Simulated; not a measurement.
# PdF2, BLYP: a self-consistent calculation at fixed positions

Program: an electronic-structure code (development build), plane waves with its own PAW datasets. The cell is a known structure type with other elements put in, then strained and with its atoms displaced. It was generated, and needn't be a real material.

## Input

Lengths are in Å, energies in eV and positions fractional. Keys for the starting density, mixing and convergence are left out.

```yaml
crystal:
  lattice:
    - [-0.003103, 2.467851, 2.453013]
    - [2.466418, -0.000229, 2.450139]
    - [2.47, 2.468559, -0.003811]
  atoms:
    - { symbol: Pd, position: [0.007917, 0.048388, 0.966347] }
    - { symbol: F, position: [0.271484, 0.232501, 0.27174] }
    - { symbol: F, position: [0.910927, 0.710604, 0.728831] }
kpoints:
  mp_grid: { grid: [6, 6, 6], shift: [0.0, 0.0, 0.0] }
magnetization:
  spin_polarized: false
scf:
  occupations: { method: fermi_dirac, width: 0.0215 }
  lower_state_search: "off"
hamiltonian:
  pseudopotentials: { kind: paw }
  xc: blyp
basis:
  ecutwfc: 420
```

## Result

- Free energy: -8604.5013 eV per cell, -2868.1671 eV per atom (its zero depends on the PAW datasets)
- Energy extrapolated to zero smearing: -8604.4990 eV per cell
- Valence electrons: 32
- k-points at the start of the run: 112
- Spin: not polarised

Electrons near each atom are the smooth valence density's integral over a sphere (radii in Å: Pd 1.40, F 0.96). The spheres may overlap, only waves up to 11 Å⁻¹ are summed, and the values aren't ionic charges.

| Atom | Electrons |
|---|---|
| Pd 1 | 17.69 |
| F 2 | 6.79 |
| F 3 | 6.83 |

Long-wave Fourier components of the smooth valence density, as the integral over the cell of the density times exp(-iG·r), in electrons:

| h k l | d, Å | Re | Im |
|---|---|---|---|
| 0 0 1 | 2.848 | 9.49 | 2.33 |
| 1 0 0 | 2.847 | 14.8 | -2.99 |
| 0 1 0 | 2.843 | 9.91 | -3.44 |
| 1 1 1 | 2.842 | 8.77 | -0.65 |
| 0 1 1 | 2.470 | 0.44 | -2.55 |
| 1 0 1 | 2.468 | 1.83 | 6.55 |
| 1 1 0 | 2.454 | 0.85 | 0.06 |
| 1 1 2 | 1.746 | 12.2 | -2.19 |
| 1 -1 0 | 1.746 | 9.97 | -2.53 |
| 1 0 -1 | 1.743 | 10.5 | -4.55 |
| 0 1 -1 | 1.740 | 11.8 | -1.75 |
| 2 1 1 | 1.740 | 8.71 | -5.43 |
| 1 2 1 | 1.738 | 11.9 | -4.05 |
| 0 1 2 | 1.490 | 5.93 | 0.85 |

This state isn't known to be the ground state.
